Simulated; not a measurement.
# Ag2Al2S4, a composed functional: a self-consistent calculation at fixed positions

Program: an electronic-structure code (development build), plane waves with its own PAW datasets. The cell is strained, with displaced atoms. It was generated, and needn't be a real material.

## Input

Lengths are in Å, energies in eV and positions fractional. Keys for the starting density, mixing and convergence are left out.

```yaml
crystal:
  lattice:
    - [5.277404, 3.036238, -0.008023]
    - [-1.761532, 3.040391, -0.002874]
    - [-0.005032, -0.00939, 6.860673]
  atoms:
    - { symbol: Ag, position: [0.149369, 0.456885, 0.539377] }
    - { symbol: Ag, position: [0.642819, 0.02947, 0.534114] }
    - { symbol: Al, position: [0.965625, 0.951064, 0.960407] }
    - { symbol: Al, position: [0.464626, 0.427672, 0.036706] }
    - { symbol: S, position: [0.1232, 0.517333, 0.204524] }
    - { symbol: S, position: [0.683367, 0.935545, 0.197264] }
    - { symbol: S, position: [0.339406, 0.039836, 0.820879] }
    - { symbol: S, position: [0.800598, 0.464478, 0.813776] }
kpoints:
  mp_grid: { grid: [3, 5, 3], shift: [0.5, 0.5, 0.5] }
magnetization:
  spin_polarized: false
scf:
  occupations: { method: fermi_dirac }
  lower_state_search: "off"
hamiltonian:
  pseudopotentials: { kind: paw }
  xc: { exchange: { b88: 0.81, pbe: 0.19 }, correlation: pbe }
basis:
  ecutwfc: 420
```

## Result

- Free energy: -19913.4802 eV per cell, -2489.1850 eV per atom (its zero depends on the PAW datasets)
- Energy extrapolated to zero smearing: -19913.4801 eV per cell
- Valence electrons: 68
- k-points at the start of the run: 23
- Spin: not polarised

Electrons near each atom are the smooth valence density's integral over a sphere (radii in Å: Ag 1.40, Al 1.40, S 1.32). The spheres may overlap, only waves up to 11 Å⁻¹ are summed, and the values aren't ionic charges.

| Atom | Electrons |
|---|---|
| Ag 1 | 18.01 |
| Ag 2 | 18.02 |
| Al 3 | 2.42 |
| Al 4 | 2.37 |
| S 5 | 5.47 |
| S 6 | 5.51 |
| S 7 | 5.50 |
| S 8 | 5.56 |

Long-wave Fourier components of the smooth valence density, as the integral over the cell of the density times exp(-iG·r), in electrons:

| h k l | d, Å | Re | Im |
|---|---|---|---|
| 0 0 1 | 6.861 | -22.3 | 7.43 |
| 1 0 0 | 6.088 | -0.11 | 1.10 |
| 1 0 -1 | 4.560 | -0.27 | 2.01 |
| 1 0 1 | 4.548 | 1.08 | -0.57 |
| 0 1 0 | 3.514 | 0.03 | -6.35 |
| 0 0 2 | 3.430 | 16.4 | -11.2 |
| 0 1 -1 | 3.130 | -4.00 | 5.51 |
| 0 1 1 | 3.125 | 3.70 | 5.52 |
| 1 -1 0 | 3.047 | -17.6 | 19.6 |
| 2 0 0 | 3.044 | -11.0 | -24.8 |
| 1 1 0 | 3.039 | -21.2 | 19.0 |
| 1 0 -2 | 2.992 | -0.62 | 0.10 |
| 1 0 2 | 2.985 | -1.41 | -1.35 |
| 2 0 -1 | 2.785 | 6.71 | 25.5 |

This state isn't known to be the ground state.
